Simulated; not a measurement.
# W2Os2O8, PBE: a self-consistent calculation at fixed positions

Program: an electronic-structure code (development build), plane waves with its own PAW datasets. The cell is a known structure type with other elements put in, at an estimated volume. It was generated, and needn't be a real material.

## Input

Lengths are in Å, energies in eV and positions fractional. Keys for the starting density, mixing and convergence are left out.

```yaml
crystal:
  lattice:
    - [4.795299, 0.0, 0.0]
    - [0.744483, 5.901518, 0.0]
    - [-0.214383, -0.127827, 4.968299]
  atoms:
    - { symbol: W, position: [0.02117, 0.17347, 0.25421] }
    - { symbol: W, position: [0.97883, 0.82653, 0.74579] }
    - { symbol: Os, position: [0.4953, 0.6601, 0.2453] }
    - { symbol: Os, position: [0.5047, 0.3399, 0.7547] }
    - { symbol: O, position: [0.249, 0.3519, 0.4239] }
    - { symbol: O, position: [0.751, 0.6481, 0.5761] }
    - { symbol: O, position: [0.2162, 0.8811, 0.4276] }
    - { symbol: O, position: [0.7838, 0.1189, 0.5724] }
    - { symbol: O, position: [0.7362, 0.3801, 0.097] }
    - { symbol: O, position: [0.2638, 0.6199, 0.903] }
    - { symbol: O, position: [0.779, 0.9073, 0.0502] }
    - { symbol: O, position: [0.221, 0.0927, 0.9498] }
kpoints:
  mp_grid: { grid: [4, 3, 4], shift: [0.0, 0.0, 0.0] }
magnetization:
  spin_polarized: false
scf:
  occupations: { method: fermi_dirac, width: 0.0923 }
  lower_state_search: "off"
hamiltonian:
  pseudopotentials: { kind: paw }
  xc: pbe
basis:
  ecutwfc: 420
```

## Result

- Free energy: -48072.0329 eV per cell, -4006.0027 eV per atom (its zero depends on the PAW datasets)
- Energy extrapolated to zero smearing: -48071.9162 eV per cell
- Valence electrons: 108
- k-points at the start of the run: 26
- Spin: not polarised

Electrons near each atom are the smooth valence density's integral over a sphere (radii in Å: W 1.40, Os 1.40, O 0.95). The spheres may overlap, only waves up to 11 Å⁻¹ are summed, and the values aren't ionic charges.

| Atom | Electrons |
|---|---|
| W 1 | 13.48 |
| W 2 | 13.48 |
| Os 3 | 14.99 |
| Os 4 | 14.99 |
| O 5 | 5.81 |
| O 6 | 5.81 |
| O 7 | 5.80 |
| O 8 | 5.80 |
| O 9 | 5.83 |
| O 10 | 5.83 |
| O 11 | 5.73 |
| O 12 | 5.73 |

Long-wave Fourier components of the smooth valence density, as its integral over the cell times exp(-iG·r), in electrons:

| h k l | d, Å | Re | Im |
|---|---|---|---|
| 0 1 0 | 5.900 | -1.15 | 0.00 |
| 0 0 1 | 4.968 | 0.04 | 0.00 |
| 1 0 0 | 4.754 | -1.11 | 0.00 |
| 1 1 0 | 3.949 | 22.4 | 0.00 |
| 0 1 -1 | 3.849 | 0.29 | 0.00 |
| 0 1 1 | 3.753 | -0.05 | 0.00 |
| 1 0 -1 | 3.505 | 1.05 | 0.00 |
| 1 -1 0 | 3.496 | 23.6 | 0.00 |
| 1 0 1 | 3.369 | -4.76 | 0.00 |
| 1 1 -1 | 3.170 | 32.7 | 0.00 |
| 1 1 1 | 3.018 | -27.2 | 0.00 |
| 0 2 0 | 2.950 | -13.5 | 0.00 |
| 1 -1 -1 | 2.878 | -24.0 | 0.00 |
| 1 -1 1 | 2.841 | 22.1 | 0.00 |

This state isn't known to be the ground state.
